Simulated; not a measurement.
# CaMnO3, HSE06: a self-consistent calculation at fixed positions

Program: an electronic-structure code (development build), plane waves with its own PAW datasets. The cell is a known structure type with other elements put in, at an estimated volume. It was generated, and needn't be a real material.

## Input

Lengths are in Å, energies in eV and positions fractional. Keys for the starting density, mixing and convergence are left out.

```yaml
crystal:
  lattice:
    - [3.8516113, 0.0, 0.0]
    - [0.0, 3.8516113, 0.0]
    - [0.0, 0.0, 3.8516113]
  atoms:
    - { symbol: Ca, position: [0.0, 0.0, 0.0] }
    - { symbol: Mn, position: [0.5, 0.5, 0.5], spin: 4.5 }
    - { symbol: O, position: [0.0, 0.5, 0.5] }
    - { symbol: O, position: [0.5, 0.0, 0.5] }
    - { symbol: O, position: [0.5, 0.5, 0.0] }
kpoints:
  mp_grid: { grid: [2, 2, 2], shift: [0, 0, 0] }
magnetization:
  spin_polarized: true
scf:
  occupations: { method: methfessel_paxton, width: 0.0174 }
hamiltonian:
  pseudopotentials: { kind: paw }
  xc: hse06
basis:
  ecutwfc: 420
```

## Result

The hybrid ran on the mesh above. Its free energy and density were then corrected to a 5×5×5 mesh, by adding the change that a PBE run showed between the two meshes.

- Free energy: -7420.5985 eV per cell, -1484.1197 eV per atom (its zero depends on the PAW datasets)
- Valence electrons: 43
- Spin: collinear
- Total spin moment of the cell: about 3.6 μB

Electrons near each atom are the smooth valence density's integral over a sphere (radii in Å: Ca 1.40, Mn 1.40, O 0.95). The spheres may overlap, only waves up to 11 Å⁻¹ are summed, and the values aren't ionic charges. The spin moments are the program's own, from other spheres that don't overlap.

| Atom | Electrons | Spin moment, μB |
|---|---|---|
| Ca 1 | 8.29 | -0.01 |
| Mn 2 | 15.51 | 3.12 |
| O 3 | 5.70 | 0.22 |
| O 4 | 5.70 | 0.22 |
| O 5 | 5.69 | 0.28 |

Long-wave Fourier components of the smooth valence density, as its integral over the cell times exp(-iG·r), in electrons:

| h k l | d, Å | Re | Im |
|---|---|---|---|
| 0 0 1 | 3.852 | -9.99 | 0.00 |
| 0 1 0 | 3.852 | -9.93 | 0.00 |
| 1 0 0 | 3.852 | -9.94 | 0.00 |
| 0 1 1 | 2.724 | 10.4 | 0.00 |
| 0 1 -1 | 2.724 | 10.4 | 0.00 |
| 1 0 1 | 2.724 | 10.4 | 0.00 |
| 1 0 -1 | 2.724 | 10.4 | 0.00 |
| 1 1 0 | 2.724 | 10.4 | 0.00 |
| 1 -1 0 | 2.724 | 10.4 | 0.00 |
| 1 1 1 | 2.224 | 6.29 | 0.00 |
| 1 1 -1 | 2.224 | 6.29 | 0.00 |
| 1 -1 1 | 2.224 | 6.29 | 0.00 |
| 1 -1 -1 | 2.224 | 6.29 | 0.00 |
| 0 0 2 | 1.926 | 19.1 | 0.00 |

This state isn't known to be the ground state.
